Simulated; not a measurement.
# ZrP, PBE: a self-consistent calculation at fixed positions

Program: an electronic-structure code (development build), plane waves with its own PAW datasets. The cell is a known structure type with other elements put in, at an estimated volume. It was generated, and needn't be a real material.

## Input

Lengths are in Å, energies in eV and positions fractional. Keys for the starting density, mixing and convergence are left out.

```yaml
crystal:
  lattice:
    - [0.0, 2.695076, 2.695076]
    - [2.695076, 0.0, 2.695076]
    - [2.695076, 2.695076, 0.0]
  atoms:
    - { symbol: Zr, position: [0.0, 0.0, 0.0] }
    - { symbol: P, position: [0.5, 0.5, 0.5] }
kpoints:
  mp_grid: { grid: [6, 6, 6], shift: [0.0, 0.0, 0.0] }
magnetization:
  spin_polarized: false
scf:
  occupations: { method: fermi_dirac }
  lower_state_search: "off"
hamiltonian:
  pseudopotentials: { kind: paw }
  xc: pbe
basis:
  ecutwfc: 420
```

## Result

- Free energy: -4942.2487 eV per cell, -2471.1244 eV per atom (its zero depends on the PAW datasets)
- Energy extrapolated to zero smearing: -4942.2272 eV per cell
- Valence electrons: 17
- k-points at the start of the run: 16
- Spin: not polarised

Electrons near each atom are the smooth valence density's integral over a sphere (radii in Å: Zr 1.40, P 1.39). The spheres may overlap, only waves up to 11 Å⁻¹ are summed, and the values aren't ionic charges.

| Atom | Electrons |
|---|---|
| Zr 1 | 9.99 |
| P 2 | 4.76 |

Long-wave Fourier components of the smooth valence density, as its integral over the cell times exp(-iG·r), in electrons:

| h k l | d, Å | Re | Im |
|---|---|---|---|
| 0 0 1 | 3.112 | 4.15 | 0.00 |
| 0 1 0 | 3.112 | 4.15 | 0.00 |
| 1 0 0 | 3.112 | 4.15 | 0.00 |
| 1 1 1 | 3.112 | 4.15 | 0.00 |
| 0 1 1 | 2.695 | 6.49 | 0.00 |
| 1 0 1 | 2.695 | 6.49 | 0.00 |
| 1 1 0 | 2.695 | 6.49 | 0.00 |
| 0 1 -1 | 1.906 | 3.03 | 0.00 |
| 1 0 -1 | 1.906 | 3.03 | 0.00 |
| 1 1 2 | 1.906 | 3.03 | 0.00 |
| 1 2 1 | 1.906 | 3.03 | 0.00 |
| 1 -1 0 | 1.906 | 3.03 | 0.00 |
| 2 1 1 | 1.906 | 3.03 | 0.00 |
| 0 1 2 | 1.625 | 2.05 | 0.00 |

This state isn't known to be the ground state.
